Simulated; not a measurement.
# Sc4Ga4Pd2, PBE: a self-consistent calculation at fixed positions

Program: an electronic-structure code (development build), plane waves with its own PAW datasets. The cell is a known structure type with other elements put in, then strained and with its atoms displaced. It was generated, and needn't be a real material.

## Input

Lengths are in Å, energies in eV and positions fractional. Keys for the starting density, mixing and convergence are left out.

```yaml
crystal:
  lattice:
    - [7.261003, 0.114923, 0.04483]
    - [0.114923, 7.452916, -0.026199]
    - [0.024531, -0.014336, 3.905842]
  atoms:
    - { symbol: Sc, position: [0.252326, 0.665822, 0.544686] }
    - { symbol: Sc, position: [0.348337, 0.212266, 0.473672] }
    - { symbol: Sc, position: [0.827431, 0.318051, 0.501824] }
    - { symbol: Sc, position: [0.724139, 0.85777, 0.50536] }
    - { symbol: Ga, position: [0.42298, 0.922065, 0.013973] }
    - { symbol: Ga, position: [0.157098, 0.314957, 0.984714] }
    - { symbol: Ga, position: [0.577931, 0.121392, 0.026646] }
    - { symbol: Ga, position: [0.89298, 0.638447, 0.002521] }
    - { symbol: Pd, position: [0.989855, 0.995197, 0.04942] }
    - { symbol: Pd, position: [0.496269, 0.460776, 0.952543] }
kpoints:
  mp_grid: { grid: [3, 3, 5], shift: [0.0, 0.0, 0.0] }
magnetization:
  spin_polarized: false
scf:
  occupations: { method: fermi_dirac }
  lower_state_search: "off"
hamiltonian:
  pseudopotentials: { kind: paw }
  xc: pbe
basis:
  ecutwfc: 420
```

## Result

- Free energy: -37622.9030 eV per cell, -3762.2903 eV per atom (its zero depends on the PAW datasets)
- Energy extrapolated to zero smearing: -37622.7684 eV per cell
- Valence electrons: 132
- k-points at the start of the run: 23
- Spin: not polarised

Electrons near each atom are the smooth valence density's integral over a sphere (radii in Å: Sc 1.40, Ga 1.40, Pd 1.40). The spheres may overlap, only waves up to 11 Å⁻¹ are summed, and the values aren't ionic charges.

| Atom | Electrons |
|---|---|
| Sc 1 | 9.26 |
| Sc 2 | 9.78 |
| Sc 3 | 9.31 |
| Sc 4 | 9.42 |
| Ga 5 | 12.62 |
| Ga 6 | 12.16 |
| Ga 7 | 12.87 |
| Ga 8 | 11.92 |
| Pd 9 | 17.10 |
| Pd 10 | 17.20 |

Long-wave Fourier components of the smooth valence density, as its integral over the cell times exp(-iG·r), in electrons:

| h k l | d, Å | Re | Im |
|---|---|---|---|
| 0 1 0 | 7.450 | 6.79 | -10.5 |
| 1 0 0 | 7.258 | -8.13 | -1.28 |
| 1 1 0 | 5.282 | -4.80 | 12.3 |
| 1 -1 0 | 5.119 | 9.55 | -2.78 |
| 0 0 1 | 3.905 | 37.3 | -0.79 |
| 0 2 0 | 3.725 | 6.19 | 5.89 |
| 2 0 0 | 3.629 | 15.5 | 13.6 |
| 0 1 -1 | 3.470 | 7.71 | 6.76 |
| 1 0 1 | 3.458 | 0.06 | -6.74 |
| 0 1 1 | 3.449 | 4.41 | -15.2 |
| 1 0 -1 | 3.421 | -4.52 | 2.20 |
| 1 2 0 | 3.357 | -6.33 | 1.71 |
| 2 1 0 | 3.304 | -2.03 | -6.51 |
| 1 -2 0 | 3.273 | -7.44 | 9.67 |

This state isn't known to be the ground state.
